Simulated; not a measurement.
# Al2C2Mg, PBEsol: a self-consistent calculation at fixed positions

Program: an electronic-structure code (development build), plane waves with its own PAW datasets. The cell matches entry 4030910 of the Crystallography Open Database, at 1.028 times its volume per atom.

## Input

Lengths are in Å, energies in eV and positions fractional. Keys for the starting density, mixing and convergence are left out.

```yaml
crystal:
  lattice:
    - [3.408793, 0.0, 0.0]
    - [-1.704397, 2.952104, 0.0]
    - [0.0, 0.0, 5.871765]
  atoms:
    - { symbol: Al, position: [0.33333, 0.66667, 0.3773] }
    - { symbol: Al, position: [0.66667, 0.33333, 0.6227] }
    - { symbol: C, position: [0.33333, 0.66667, 0.7346] }
    - { symbol: C, position: [0.66667, 0.33333, 0.2654] }
    - { symbol: Mg, position: [0.0, 0.0, 0.0] }
kpoints:
  mp_grid: { grid: [6, 6, 3], shift: [0.0, 0.0, 0.5] }
magnetization:
  spin_polarized: false
scf:
  occupations: { method: methfessel_paxton, width: 0.0139 }
  lower_state_search: "off"
hamiltonian:
  pseudopotentials: { kind: paw }
  xc: pbesol
basis:
  ecutwfc: 420
```

## Result

- Free energy: -3454.3977 eV per cell, -690.8795 eV per atom (its zero depends on the PAW datasets)
- Energy extrapolated to zero smearing: -3454.3977 eV per cell
- Valence electrons: 24
- k-points at the start of the run: 17
- Spin: not polarised

Electrons near each atom are the smooth valence density's integral over a sphere (radii in Å: Al 1.40, C 1.06, Mg 1.40). The spheres may overlap, only waves up to 11 Å⁻¹ are summed, and the values aren't ionic charges.

| Atom | Electrons |
|---|---|
| Al 1 | 2.99 |
| Al 2 | 2.99 |
| C 3 | 3.85 |
| C 4 | 3.85 |
| Mg 5 | 8.98 |

Long-wave Fourier components of the smooth valence density, as its integral over the cell times exp(-iG·r), in electrons:

| h k l | d, Å | Re | Im |
|---|---|---|---|
| 0 0 1 | 5.872 | 5.35 | 0.00 |
| 0 1 0 | 2.952 | 4.09 | 0.00 |
| 1 0 0 | 2.952 | 4.09 | 0.00 |
| 1 -1 0 | 2.952 | 4.09 | 0.00 |
| 0 0 2 | 2.936 | 2.28 | 0.00 |
| 1 0 1 | 2.638 | 10.4 | 0.00 |
| 1 0 -1 | 2.638 | 3.77 | 0.00 |
| 1 -1 1 | 2.638 | 3.77 | 0.00 |
| 1 -1 -1 | 2.638 | 10.4 | 0.00 |
| 0 1 1 | 2.638 | 3.77 | 0.00 |
| 0 1 -1 | 2.638 | 10.4 | 0.00 |
| 0 1 2 | 2.082 | 7.71 | 0.00 |
| 0 1 -2 | 2.082 | 6.52 | 0.00 |
| 1 0 2 | 2.082 | 6.52 | 0.00 |

This state isn't known to be the ground state.
